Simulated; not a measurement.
# Fe5Ho, a composed functional: a self-consistent calculation at fixed positions

Program: an electronic-structure code (development build), plane waves with its own PAW datasets. The cell is a known structure type with other elements put in, at an estimated volume. It was generated, and needn't be a real material.

## Input

Lengths are in Å, energies in eV and positions fractional. Keys for the starting density, mixing and convergence are left out.

```yaml
crystal:
  lattice:
    - [2.42943, 4.207891, 0.0]
    - [-2.42943, 4.207891, 0.0]
    - [0.0, 0.0, 4.058925]
  atoms:
    - { symbol: Fe, position: [0.5, 0.5, 0.5] }
    - { symbol: Fe, position: [0.5, 0.0, 0.5] }
    - { symbol: Fe, position: [0.0, 0.5, 0.5] }
    - { symbol: Fe, position: [0.3333, 0.3334, 0.0] }
    - { symbol: Fe, position: [0.6666, 0.6667, 0.0] }
    - { symbol: Ho, position: [0.0, 0.0, 0.0] }
kpoints:
  mp_grid: { grid: [4, 4, 5], shift: [0.0, 0.0, 0.0] }
magnetization:
  spin_polarized: false
scf:
  occupations: { method: gaussian, width: 0.079 }
  lower_state_search: standard
hamiltonian:
  pseudopotentials: { kind: paw }
  xc: { exchange: r2scan, correlation: pbe }
basis:
  ecutwfc: 500
```

## Result

- Free energy: -33747.2550 eV per cell, -5624.5425 eV per atom (its zero depends on the PAW datasets)
- Energy extrapolated to zero smearing: -33747.2133 eV per cell
- Valence electrons: 101
- k-points at the start of the run: 42 (the crystal's symmetry wasn't imposed)
- Spin: not polarised

Electrons near each atom are the smooth valence density's integral over a sphere (radii in Å: Fe 1.40, Ho 1.40). The spheres may overlap, only waves up to 11 Å⁻¹ are summed, and the values aren't ionic charges.

| Atom | Electrons |
|---|---|
| Fe 1 | 16.05 |
| Fe 2 | 16.05 |
| Fe 3 | 16.05 |
| Fe 4 | 15.99 |
| Fe 5 | 15.99 |
| Ho 6 | 19.01 |

Long-wave Fourier components of the smooth valence density, as its integral over the cell times exp(-iG·r), in electrons:

| h k l | d, Å | Re | Im |
|---|---|---|---|
| 0 1 0 | 4.208 | -10.4 | 0.00 |
| 1 0 0 | 4.208 | -10.4 | 0.00 |
| 1 1 0 | 4.208 | -10.4 | 0.00 |
| 0 0 1 | 4.059 | 2.92 | 0.00 |
| 0 1 1 | 2.921 | 13.2 | 0.00 |
| 0 1 -1 | 2.921 | 13.2 | 0.00 |
| 1 0 1 | 2.921 | 13.2 | 0.00 |
| 1 0 -1 | 2.921 | 13.2 | 0.00 |
| 1 1 1 | 2.921 | 13.2 | 0.00 |
| 1 1 -1 | 2.921 | 13.3 | 0.00 |
| 1 -1 0 | 2.429 | 21.3 | 0.01 |
| 1 2 0 | 2.429 | 21.3 | -0.01 |
| 2 1 0 | 2.429 | 21.3 | 0.01 |
| 0 2 0 | 2.104 | 27.4 | 0.01 |

This state isn't known to be the ground state.
